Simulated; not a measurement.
# Sr2Ti2O6, r2SCAN: a self-consistent calculation at fixed positions

Program: an electronic-structure code (development build), plane waves with its own PAW datasets. The cell is a known structure type with other elements put in, at an estimated volume. It was generated, and needn't be a real material.

## Input

Lengths are in Å, energies in eV and positions fractional. Keys for the starting density, mixing and convergence are left out.

```yaml
crystal:
  lattice:
    - [3.839202, 3.839202, 0.0]
    - [0.0, 3.839202, 4.132701]
    - [3.839202, 0.0, 4.132701]
  atoms:
    - { symbol: Sr, position: [0.0, 0.0, 0.0], spin: 0.0 }
    - { symbol: Sr, position: [0.5, 0.5, 0.5], spin: 0.0 }
    - { symbol: Ti, position: [0.23745, 0.26255, 0.26255], spin: 1.0 }
    - { symbol: Ti, position: [0.73745, 0.76255, 0.76255], spin: 1.0 }
    - { symbol: O, position: [0.02455, 0.47545, 0.47545], spin: 0.0 }
    - { symbol: O, position: [0.52455, 0.97545, 0.97545], spin: 0.0 }
    - { symbol: O, position: [0.0129, 0.9871, 0.4871], spin: 0.0 }
    - { symbol: O, position: [0.5129, 0.4871, 0.9871], spin: 0.0 }
    - { symbol: O, position: [0.0129, 0.4871, 0.9871], spin: 0.0 }
    - { symbol: O, position: [0.5129, 0.9871, 0.4871], spin: 0.0 }
kpoints:
  mp_grid: { grid: [4, 4, 4], shift: [0.0, 0.5, 0.5] }
magnetization:
  spin_polarized: true
scf:
  occupations: { method: cold, width: 0.1649 }
hamiltonian:
  pseudopotentials: { kind: paw }
  xc: r2scan
basis:
  ecutwfc: 500
```

## Result

- Free energy: -15549.1870 eV per cell, -1554.9187 eV per atom (its zero depends on the PAW datasets)
- Energy extrapolated to zero smearing: -15549.1870 eV per cell
- Valence electrons: 80
- k-points at the start of the run: 11
- Spin: collinear, with every site's spin moment under 0.01 μB

Electrons near each atom are the smooth valence density's integral over a sphere (radii in Å: Sr 1.40, Ti 1.40, O 0.95). The spheres may overlap, only waves up to 11 Å⁻¹ are summed, and the values aren't ionic charges.

| Atom | Electrons |
|---|---|
| Sr 1 | 8.04 |
| Sr 2 | 8.04 |
| Ti 3 | 12.34 |
| Ti 4 | 12.34 |
| O 5 | 5.79 |
| O 6 | 5.79 |
| O 7 | 5.79 |
| O 8 | 5.79 |
| O 9 | 5.79 |
| O 10 | 5.79 |

Long-wave Fourier components of the smooth valence density, as its integral over the cell times exp(-iG·r), in electrons:

| h k l | d, Å | Re | Im |
|---|---|---|---|
| 0 1 1 | 4.133 | -15.6 | 2.57 |
| 1 0 1 | 3.839 | -15.2 | 0.00 |
| 1 1 0 | 3.839 | -15.2 | 0.00 |
| 1 0 -1 | 2.813 | 13.6 | 4.87 |
| 1 1 2 | 2.813 | 13.6 | -4.87 |
| 1 2 1 | 2.813 | 13.6 | -4.87 |
| 1 -1 0 | 2.813 | 13.6 | 4.87 |
| 0 1 -1 | 2.715 | 12.8 | 0.00 |
| 2 1 1 | 2.715 | 12.8 | 0.00 |
| 0 0 2 | 2.269 | 16.1 | 6.32 |
| 0 2 0 | 2.269 | 16.1 | 6.32 |
| 2 0 0 | 2.269 | 16.1 | -6.32 |
| 2 2 2 | 2.269 | 16.1 | 6.32 |
| 0 2 2 | 2.066 | 31.8 | 4.78 |

This state isn't known to be the ground state.
